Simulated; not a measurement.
# Cl6Mo2, PBE +U: a self-consistent calculation at fixed positions

Program: an electronic-structure code (development build), plane waves with its own PAW datasets. The cell is a known structure type with other elements put in, at an estimated volume. It was generated, and needn't be a real material.

## Input

Lengths are in Å, energies in eV and positions fractional. Keys for the starting density, mixing and convergence are left out.

```yaml
crystal:
  lattice:
    - [9.78791478, 0.0, 0.0]
    - [0.0, 4.89395739, 0.0]
    - [0.0, 0.0, 4.89395739]
  symmetry: { detect: false, time_reversal: true }
  atoms:
    - { symbol: Cl, position: [0.25, 0.0, 0.0] }
    - { symbol: Cl, position: [0.75, 0.0, 0.0] }
    - { symbol: Cl, position: [0.0, 0.5, 0.0] }
    - { symbol: Cl, position: [0.5, 0.5, 0.0] }
    - { symbol: Cl, position: [0.0, 0.0, 0.5] }
    - { symbol: Cl, position: [0.5, 0.0, 0.5] }
    - { symbol: Mo, position: [0.0, 0.0, 0.0], spin: 2.0 }
    - { symbol: Mo, position: [0.5, 0.0, 0.0], spin: 2.0 }
kpoints:
  mp_grid: { grid: [2, 4, 4], shift: [0.5, 0.5, 0.5] }
magnetization:
  spin_polarized: true
scf:
  occupations: { method: fermi_dirac }
  lower_state_search: standard
hamiltonian:
  pseudopotentials: { kind: paw }
  xc: pbe
  hubbard:
    projectors: all-electron-ortho-atomic
    sites:
      - { species: Mo, l: d, u_eff: 1.25 }
      - { species: Cl, l: p, u_eff: 0.0 }
    v: [{ species: [Mo, Cl], l: [d, p], v: 0.86, r_cut: 2.936 }]
basis:
  ecutwfc: 420
```

## Result

- Free energy: -16393.7949 eV per cell, -2049.2244 eV per atom (its zero depends on the PAW datasets)
- Energy extrapolated to zero smearing: -16393.7922 eV per cell
- Valence electrons: 70
- k-points at the start of the run: 16
- Spin: collinear
- Total spin moment of the cell: about 0.0 μB

Electrons near each atom are the smooth valence density's integral over a sphere (radii in Å: Cl 1.28, Mo 1.40). The spheres may overlap, only waves up to 11 Å⁻¹ are summed, and the values aren't ionic charges. The spin moments are the program's own, from other spheres that don't overlap.

| Atom | Electrons | Spin moment, μB |
|---|---|---|
| Cl 1 | 6.26 | 0.00 |
| Cl 2 | 6.26 | 0.00 |
| Cl 3 | 6.28 | 0.09 |
| Cl 4 | 6.28 | -0.09 |
| Cl 5 | 6.28 | 0.09 |
| Cl 6 | 6.28 | -0.09 |
| Mo 7 | 12.42 | 1.92 |
| Mo 8 | 12.42 | -1.92 |

Long-wave Fourier components of the smooth valence density, as the integral over the cell of the density times exp(-iG·r), in electrons:

| h k l | d, Å | Re | Im |
|---|---|---|---|
| 0 0 1 | 4.894 | 32.0 | 0.00 |
| 0 1 0 | 4.894 | 32.0 | 0.00 |
| 2 0 0 | 4.894 | 32.1 | 0.00 |
| 0 1 1 | 3.461 | 8.88 | 0.00 |
| 0 1 -1 | 3.461 | 8.88 | 0.00 |
| 2 0 1 | 3.461 | 8.91 | 0.00 |
| 2 0 -1 | 3.461 | 8.91 | 0.00 |
| 2 1 0 | 3.461 | 8.91 | 0.00 |
| 2 -1 0 | 3.461 | 8.91 | 0.00 |
| 2 1 1 | 2.825 | -4.71 | 0.00 |
| 2 1 -1 | 2.825 | -4.71 | 0.00 |
| 2 -1 1 | 2.825 | -4.71 | 0.00 |
| 2 -1 -1 | 2.825 | -4.71 | 0.00 |
| 0 0 2 | 2.447 | 26.8 | 0.00 |

This state isn't known to be the ground state.
